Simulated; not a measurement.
# VPbI3, a composed functional: a self-consistent calculation at fixed positions

Program: an electronic-structure code (development build), plane waves with its own PAW datasets. The cell is a known structure type with other elements put in, at an estimated volume. It was generated, and needn't be a real material.

## Input

Lengths are in Å, energies in eV and positions fractional. Keys for the starting density, mixing and convergence are left out.

```yaml
crystal:
  lattice:
    - [5.155948, 0.0, 0.0]
    - [0.0, 5.155948, 0.0]
    - [0.0, 0.0, 6.336712]
  atoms:
    - { symbol: V, position: [0.0, 0.0, 0.0] }
    - { symbol: Pb, position: [0.5, 0.5, 0.5708] }
    - { symbol: I, position: [0.5, 0.0, 0.8806] }
    - { symbol: I, position: [0.0, 0.5, 0.8806] }
    - { symbol: I, position: [0.0, 0.0, 0.358] }
kpoints:
  mp_grid: { grid: [4, 4, 3], shift: [0.5, 0.5, 0.0] }
magnetization:
  spin_polarized: false
scf:
  occupations: { method: fermi_dirac }
  lower_state_search: "off"
hamiltonian:
  pseudopotentials: { kind: paw }
  xc: { exchange: r2scan, correlation: pbe }
basis:
  ecutwfc: 500
```

## Result

- Free energy: -37417.7260 eV per cell, -7483.5452 eV per atom (its zero depends on the PAW datasets)
- Energy extrapolated to zero smearing: -37417.5972 eV per cell
- Valence electrons: 78
- k-points at the start of the run: 6
- Spin: not polarised

Electrons near each atom are the smooth valence density's integral over a sphere (radii in Å: V 1.40, Pb 1.40, I 1.40). The spheres may overlap, only waves up to 11 Å⁻¹ are summed, and the values aren't ionic charges.

| Atom | Electrons |
|---|---|
| V 1 | 12.42 |
| Pb 2 | 11.82 |
| I 3 | 15.20 |
| I 4 | 15.20 |
| I 5 | 15.27 |

Long-wave Fourier components of the smooth valence density, as its integral over the cell times exp(-iG·r), in electrons:

| h k l | d, Å | Re | Im |
|---|---|---|---|
| 0 0 1 | 6.337 | 13.4 | 13.7 |
| 0 1 0 | 5.156 | 14.0 | 0.00 |
| 1 0 0 | 5.156 | 14.0 | 0.00 |
| 0 1 1 | 3.999 | 10.6 | -13.8 |
| 0 1 -1 | 3.999 | 10.6 | 13.8 |
| 1 0 1 | 3.999 | 10.6 | -13.8 |
| 1 0 -1 | 3.999 | 10.6 | 13.8 |
| 1 1 0 | 3.646 | 6.57 | 0.00 |
| 1 -1 0 | 3.646 | 6.57 | 0.00 |
| 0 0 2 | 3.168 | 12.9 | 25.3 |
| 1 1 1 | 3.160 | -20.4 | -19.3 |
| 1 1 -1 | 3.160 | -20.4 | 19.3 |
| 1 -1 1 | 3.160 | -20.4 | -19.3 |
| 1 -1 -1 | 3.160 | -20.4 | 19.3 |

This state isn't known to be the ground state.
